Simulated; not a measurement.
# Co4As4, a composed functional: a self-consistent calculation at fixed positions

Program: an electronic-structure code (development build), plane waves with its own PAW datasets. The cell is strained, with displaced atoms. It was generated, and needn't be a real material.

## Input

Lengths are in Å, energies in eV and positions fractional. Keys for the starting density, mixing and convergence are left out.

```yaml
crystal:
  lattice:
    - [5.297253, 0.080334, 0.110201]
    - [0.089177, 5.896618, -0.018793]
    - [0.072727, -0.011173, 3.435477]
  atoms:
    - { symbol: Co, position: [0.059078, 0.257402, 0.231904] }
    - { symbol: Co, position: [0.004234, 0.83265, 0.783754] }
    - { symbol: Co, position: [0.499678, 0.699584, 0.691142] }
    - { symbol: Co, position: [0.501978, 0.303077, 0.286961] }
    - { symbol: As, position: [0.141539, 0.56498, 0.271781] }
    - { symbol: As, position: [0.761393, 0.382592, 0.712038] }
    - { symbol: As, position: [0.326113, 0.09069, 0.739383] }
    - { symbol: As, position: [0.724996, 0.910617, 0.214609] }
kpoints:
  mp_grid: { grid: [2, 2, 4], shift: [0, 0, 0] }
magnetization:
  spin_polarized: false
scf:
  occupations: { method: fermi_dirac }
hamiltonian:
  pseudopotentials: { kind: paw }
  xc:
    exchange: pbe
    correlation: pbe
    exx: { coeff: 0.203, omega: 0.275 }
basis:
  ecutwfc: 420
```

## Result

The hybrid ran on the mesh above. Its free energy and density were then corrected to a 4×3×5 mesh, by adding the change that a PBE run showed between the two meshes.

- Free energy: -39923.7067 eV per cell, -4990.4633 eV per atom (its zero depends on the PAW datasets)
- Valence electrons: 128
- k-points at the start of the run: 12
- Spin: not polarised

Electrons near each atom are the smooth valence density's integral over a sphere (radii in Å: Co 1.39, As 1.40). The spheres may overlap, only waves up to 11 Å⁻¹ are summed, and the values aren't ionic charges.

| Atom | Electrons |
|---|---|
| Co 1 | 17.82 |
| Co 2 | 17.25 |
| Co 3 | 16.92 |
| Co 4 | 17.55 |
| As 5 | 14.96 |
| As 6 | 14.56 |
| As 7 | 14.51 |
| As 8 | 14.45 |

Long-wave Fourier components of the smooth valence density, as the integral over the cell of the density times exp(-iG·r), in electrons:

| h k l | d, Å | Re | Im |
|---|---|---|---|
| 0 1 0 | 5.894 | -2.57 | -5.71 |
| 1 0 0 | 5.292 | 0.05 | -1.69 |
| 1 1 0 | 3.999 | -2.91 | 4.06 |
| 1 -1 0 | 3.879 | 7.05 | -2.54 |
| 0 0 1 | 3.433 | -6.01 | -0.77 |
| 0 1 -1 | 2.976 | 33.0 | -7.24 |
| 0 1 1 | 2.957 | -17.1 | 11.0 |
| 0 2 0 | 2.947 | -22.8 | 15.0 |
| 1 0 1 | 2.937 | 7.46 | -6.50 |
| 1 0 -1 | 2.826 | 13.2 | 7.93 |
| 2 0 0 | 2.646 | 19.1 | -12.0 |
| 1 1 1 | 2.640 | 24.3 | 21.0 |
| 1 -1 1 | 2.618 | 30.2 | 1.45 |
| 1 2 0 | 2.609 | -25.4 | 10.7 |

This state isn't known to be the ground state. Spin polarisation was switched off, and a magnetic state may lie much lower.
